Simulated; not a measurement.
# NaRu, PBEsol with spin-orbit coupling: a self-consistent calculation at fixed positions

Program: an electronic-structure code (development build), plane waves with its own PAW datasets. The cell is a known structure type with other elements put in, at an estimated volume. It was generated, and needn't be a real material.

## Input

Lengths are in Å, energies in eV and positions fractional. Keys for the starting density, mixing and convergence are left out.

```yaml
crystal:
  lattice:
    - [0.0, 2.57412021, 2.57412021]
    - [2.57412021, 0.0, 2.57412021]
    - [2.57412021, 2.57412021, 0.0]
  atoms:
    - { symbol: Na, position: [0.0, 0.0, 0.0] }
    - { symbol: Ru, position: [0.5, 0.5, 0.5], spin: 2, spin_axis: [0.70711, 0.70711, 0.0] }
kpoints:
  mp_grid: { grid: [6, 6, 6], shift: [0.0, 0.0, 0.0] }
magnetization:
  noncollinear: true
  spin_orbit: true
scf:
  occupations: { method: fermi_dirac }
hamiltonian:
  pseudopotentials: { kind: paw_fr }
  xc: pbesol
basis:
  ecutwfc: 420
```

## Result

- Free energy: -7289.4534 eV per cell, -3644.7267 eV per atom (its zero depends on the PAW datasets)
- Energy extrapolated to zero smearing: -7289.4181 eV per cell
- Valence electrons: 25
- k-points at the start of the run: 46
- Spin: spinor wavefunctions
- Total spin moment of the cell: about (1.1, 1.1, 0.0) μB

Electrons near each atom are the smooth valence density's integral over a sphere (radii in Å: Na 1.40, Ru 1.40). The spheres may overlap, only waves up to 11 Å⁻¹ are summed, and the values aren't ionic charges. The spin moments are the program's own, under a smooth weight round each atom that overlaps its neighbours', so an atom can show some of a neighbour's spin and they needn't add up to the total.

| Atom | Electrons | Spin moment (x, y, z), μB |
|---|---|---|
| Na 1 | 8.94 | 0.03, 0.03, 0.00 |
| Ru 2 | 14.78 | 0.93, 0.93, 0.00 |

Long-wave Fourier components of the smooth valence density, as its integral over the cell times exp(-iG·r), in electrons:

| h k l | d, Å | Re | Im |
|---|---|---|---|
| 1 1 1 | 2.972 | -2.94 | 0.00 |
| 0 0 1 | 2.972 | -2.94 | 0.00 |
| 0 1 0 | 2.972 | -2.94 | 0.00 |
| 1 0 0 | 2.972 | -2.94 | 0.00 |
| 0 1 1 | 2.574 | 14.4 | 0.00 |
| 1 0 1 | 2.574 | 14.4 | 0.00 |
| 1 1 0 | 2.574 | 14.4 | 0.00 |
| 1 2 1 | 1.820 | 9.87 | 0.00 |
| 2 1 1 | 1.820 | 9.87 | 0.00 |
| 0 1 -1 | 1.820 | 9.87 | 0.00 |
| 1 0 -1 | 1.820 | 9.87 | 0.00 |
| 1 1 2 | 1.820 | 9.87 | 0.00 |
| 1 -1 0 | 1.820 | 9.87 | 0.00 |
| 0 1 2 | 1.552 | 0.70 | 0.00 |

This state isn't known to be the ground state.
